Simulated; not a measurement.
# BaSnAg2S4, PBE: a self-consistent calculation at fixed positions

Program: an electronic-structure code (development build), plane waves with its own PAW datasets. The cell is strained, with displaced atoms. It was generated, and needn't be a real material.

## Input

Lengths are in Å, energies in eV and positions fractional. Keys for the starting density, mixing and convergence are left out.

```yaml
crystal:
  lattice:
    - [-3.599095, 4.072669, 3.448944]
    - [3.580426, -4.092479, 3.452991]
    - [3.585389, 4.080445, -3.472404]
  atoms:
    - { symbol: Ba, position: [0.986912, 0.962315, 0.001601] }
    - { symbol: Sn, position: [0.465799, 0.979725, 0.488669] }
    - { symbol: Ag, position: [0.182625, 0.523311, 0.729121] }
    - { symbol: Ag, position: [0.812244, 0.513186, 0.325626] }
    - { symbol: S, position: [0.580884, 0.447528, 0.530249] }
    - { symbol: S, position: [0.893445, 0.969403, 0.456967] }
    - { symbol: S, position: [0.460665, 0.003375, 0.866615] }
    - { symbol: S, position: [0.110792, 0.548153, 0.113148] }
kpoints:
  mp_grid: { grid: [4, 4, 4], shift: [0.5, 0.0, 0.5] }
magnetization:
  spin_polarized: false
scf:
  occupations: { method: fermi_dirac }
  lower_state_search: "off"
hamiltonian:
  pseudopotentials: { kind: paw }
  xc: pbe
basis:
  ecutwfc: 420
```

## Result

- Free energy: -30767.9712 eV per cell, -3845.9964 eV per atom (its zero depends on the PAW datasets)
- Energy extrapolated to zero smearing: -30767.9531 eV per cell
- Valence electrons: 86
- k-points at the start of the run: 32
- Spin: not polarised

Electrons near each atom are the smooth valence density's integral over a sphere (radii in Å: Ba 1.40, Sn 1.40, Ag 1.40, S 1.32). The spheres may overlap, only waves up to 11 Å⁻¹ are summed, and the values aren't ionic charges.

| Atom | Electrons |
|---|---|
| Ba 1 | 7.35 |
| Sn 2 | 12.16 |
| Ag 3 | 17.98 |
| Ag 4 | 18.24 |
| S 5 | 5.40 |
| S 6 | 5.24 |
| S 7 | 5.34 |
| S 8 | 5.33 |

Long-wave Fourier components of the smooth valence density, as the integral over the cell of the density times exp(-iG·r), in electrons:

| h k l | d, Å | Re | Im |
|---|---|---|---|
| 1 -1 0 | 5.391 | -20.0 | -4.62 |
| 0 0 1 | 5.373 | -16.7 | 0.91 |
| 0 1 -1 | 5.283 | 4.20 | -1.06 |
| 1 0 0 | 5.253 | 7.31 | -0.60 |
| 1 0 -1 | 4.984 | -13.5 | -4.45 |
| 0 1 0 | 4.958 | -14.6 | 7.21 |
| 1 -1 1 | 4.077 | -15.3 | 2.23 |
| 1 -1 -1 | 3.583 | 28.1 | 9.98 |
| 1 1 -1 | 3.451 | 28.4 | 6.80 |
| 1 -2 1 | 3.159 | 29.4 | -8.78 |
| 0 1 -2 | 3.158 | 31.3 | -2.76 |
| 2 -1 0 | 3.153 | 30.6 | 14.1 |
| 1 0 1 | 3.139 | 30.9 | -9.88 |
| 2 -1 -1 | 2.969 | 7.24 | -2.30 |

This state isn't known to be the ground state.
